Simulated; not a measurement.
# InSe8Mo4, PBE: a self-consistent calculation at fixed positions

Program: an electronic-structure code (development build), plane waves with its own PAW datasets. The cell is a known structure type with other elements put in, then strained and with its atoms displaced. It was generated, and needn't be a real material.

## Input

Lengths are in Å, energies in eV and positions fractional. Keys for the starting density, mixing and convergence are left out.

```yaml
crystal:
  lattice:
    - [0.123854, 5.213599, 5.415881]
    - [5.215899, 0.218595, 5.321139]
    - [5.173197, 5.076156, 0.261297]
  atoms:
    - { symbol: In, position: [0.006441, 0.975891, 0.994142] }
    - { symbol: Se, position: [0.641567, 0.625493, 0.608142] }
    - { symbol: Se, position: [0.10262, 0.641821, 0.638365] }
    - { symbol: Se, position: [0.623411, 0.657312, 0.105646] }
    - { symbol: Se, position: [0.622498, 0.110115, 0.642638] }
    - { symbol: Se, position: [0.11139, 0.134898, 0.172208] }
    - { symbol: Se, position: [0.596554, 0.129952, 0.111236] }
    - { symbol: Se, position: [0.165512, 0.12235, 0.606431] }
    - { symbol: Se, position: [0.145764, 0.613855, 0.104437] }
    - { symbol: Mo, position: [0.415547, 0.396237, 0.388471], spin: 2.0 }
    - { symbol: Mo, position: [0.806311, 0.41262, 0.378882], spin: 2.0 }
    - { symbol: Mo, position: [0.395553, 0.369203, 0.818834], spin: 2.0 }
    - { symbol: Mo, position: [0.392522, 0.800566, 0.402666], spin: 2.0 }
kpoints:
  mp_grid: { grid: [3, 3, 3], shift: [0.5, 0.0, 0.5] }
magnetization:
  spin_polarized: true
scf:
  occupations: { method: cold, width: 0.0185 }
hamiltonian:
  pseudopotentials: { kind: paw }
  xc: pbe
basis:
  ecutwfc: 420
```

## Result

- Free energy: -69176.8786 eV per cell, -5321.2984 eV per atom (its zero depends on the PAW datasets)
- Energy extrapolated to zero smearing: -69176.8784 eV per cell
- Valence electrons: 197
- k-points at the start of the run: 14
- Spin: collinear
- Total spin moment of the cell: about 1.0 μB

Electrons near each atom are the smooth valence density's integral over a sphere (radii in Å: In 1.40, Se 1.40, Mo 1.40). The spheres may overlap, only waves up to 11 Å⁻¹ are summed, and the values aren't ionic charges. The spin moments are the program's own, from other spheres that don't overlap.

| Atom | Electrons | Spin moment, μB |
|---|---|---|
| In 1 | 12.16 | 0.00 |
| Se 2 | 15.35 | 0.00 |
| Se 3 | 15.26 | 0.00 |
| Se 4 | 15.51 | 0.01 |
| Se 5 | 15.49 | 0.01 |
| Se 6 | 15.16 | 0.00 |
| Se 7 | 15.21 | 0.00 |
| Se 8 | 15.24 | 0.00 |
| Se 9 | 15.44 | 0.00 |
| Mo 10 | 12.72 | 0.16 |
| Mo 11 | 12.92 | 0.15 |
| Mo 12 | 12.92 | 0.21 |
| Mo 13 | 12.98 | 0.10 |

Long-wave Fourier components of the smooth valence density, as its integral over the cell times exp(-iG·r), in electrons:

| h k l | d, Å | Re | Im |
|---|---|---|---|
| 1 1 1 | 6.157 | -21.1 | 15.7 |
| 1 0 0 | 5.966 | -16.7 | -12.2 |
| 0 1 0 | 5.817 | -10.1 | -6.64 |
| 0 0 1 | 5.758 | -11.5 | -10.7 |
| 1 1 0 | 5.226 | 11.7 | 1.63 |
| 0 1 1 | 5.130 | 14.6 | 3.38 |
| 1 0 1 | 5.026 | 15.6 | -0.30 |
| 2 1 1 | 3.754 | 13.3 | -4.57 |
| 1 2 1 | 3.720 | 11.5 | 1.67 |
| 1 1 2 | 3.616 | 12.5 | 10.6 |
| 1 0 -1 | 3.605 | 10.0 | 0.92 |
| 1 -1 0 | 3.565 | 11.6 | -7.10 |
| 0 1 -1 | 3.504 | 10.8 | -0.81 |
| 2 2 1 | 3.231 | 15.0 | 7.91 |

This state isn't known to be the ground state.
